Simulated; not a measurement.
# AgMoSe2, LDA with spin-orbit coupling: a self-consistent calculation at fixed positions

Program: an electronic-structure code (development build), plane waves with its own PAW datasets. The cell is a known structure type with other elements put in, at an estimated volume. It was generated, and needn't be a real material.

## Input

Lengths are in Å, energies in eV and positions fractional. Keys for the starting density, mixing and convergence are left out.

```yaml
crystal:
  lattice:
    - [1.88969849, 3.27305391, 0.0]
    - [-1.88969849, 3.27305391, 0.0]
    - [-1.88969849, 1.09101426, 7.17817077]
  atoms:
    - { symbol: Ag, position: [0.1518, 0.6964, 0.4554] }
    - { symbol: Mo, position: [0.0, 0.0, 0.0], spin: 2, spin_axis: [-0.25188, 0.14542, 0.95677] }
    - { symbol: Se, position: [0.2694, 0.4612, 0.8082] }
    - { symbol: Se, position: [0.7335, 0.533, 0.2005] }
kpoints:
  mp_grid: { grid: [6, 6, 3], shift: [0.0, 0.5, 0.0] }
magnetization:
  noncollinear: true
  spin_orbit: true
scf:
  occupations: { method: fermi_dirac, width: 0.0268 }
hamiltonian:
  pseudopotentials: { kind: paw_fr }
  xc: lda
basis:
  ecutwfc: 420
```

## Result

- Free energy: -23071.0616 eV per cell, -5767.7654 eV per atom (its zero depends on the PAW datasets)
- Energy extrapolated to zero smearing: -23071.0581 eV per cell
- Valence electrons: 65
- k-points at the start of the run: 108
- Spin: spinor wavefunctions
- Total spin moment of the cell: about (0.0, 0.0, 0.8) μB

Electrons near each atom are the smooth valence density's integral over a sphere (radii in Å: Ag 1.40, Mo 1.40, Se 1.40). The spheres may overlap, only waves up to 11 Å⁻¹ are summed, and the values aren't ionic charges. The spin moments are the program's own, under a smooth weight round each atom that overlaps its neighbours', so an atom can show some of a neighbour's spin and they needn't add up to the total.

| Atom | Electrons | Spin moment (x, y, z), μB |
|---|---|---|
| Ag 1 | 17.92 | 0.00, 0.00, 0.01 |
| Mo 2 | 12.61 | 0.01, -0.01, 0.51 |
| Se 3 | 15.19 | 0.00, 0.00, 0.03 |
| Se 4 | 15.15 | 0.00, 0.00, 0.03 |

Long-wave Fourier components of the smooth valence density, as its integral over the cell times exp(-iG·r), in electrons:

| h k l | d, Å | Re | Im |
|---|---|---|---|
| 0 0 1 | 7.178 | 5.38 | -5.09 |
| 0 0 2 | 3.589 | 2.21 | 8.51 |
| 1 1 0 | 3.236 | 13.4 | 10.8 |
| 0 1 1 | 3.236 | 13.4 | -10.8 |
| 1 0 0 | 3.236 | 13.4 | -10.8 |
| 0 1 0 | 3.132 | -18.0 | 11.9 |
| 1 0 -1 | 3.132 | -18.0 | 11.9 |
| 1 1 1 | 3.132 | -18.0 | -11.9 |
| 1 1 -1 | 2.797 | 16.4 | -6.78 |
| 0 1 2 | 2.797 | 16.4 | 6.78 |
| 1 0 1 | 2.797 | 16.4 | 6.78 |
| 0 1 -1 | 2.606 | -3.35 | -11.7 |
| 1 0 -2 | 2.606 | -3.35 | -11.7 |
| 1 1 2 | 2.606 | -3.35 | 11.7 |

This state isn't known to be the ground state.
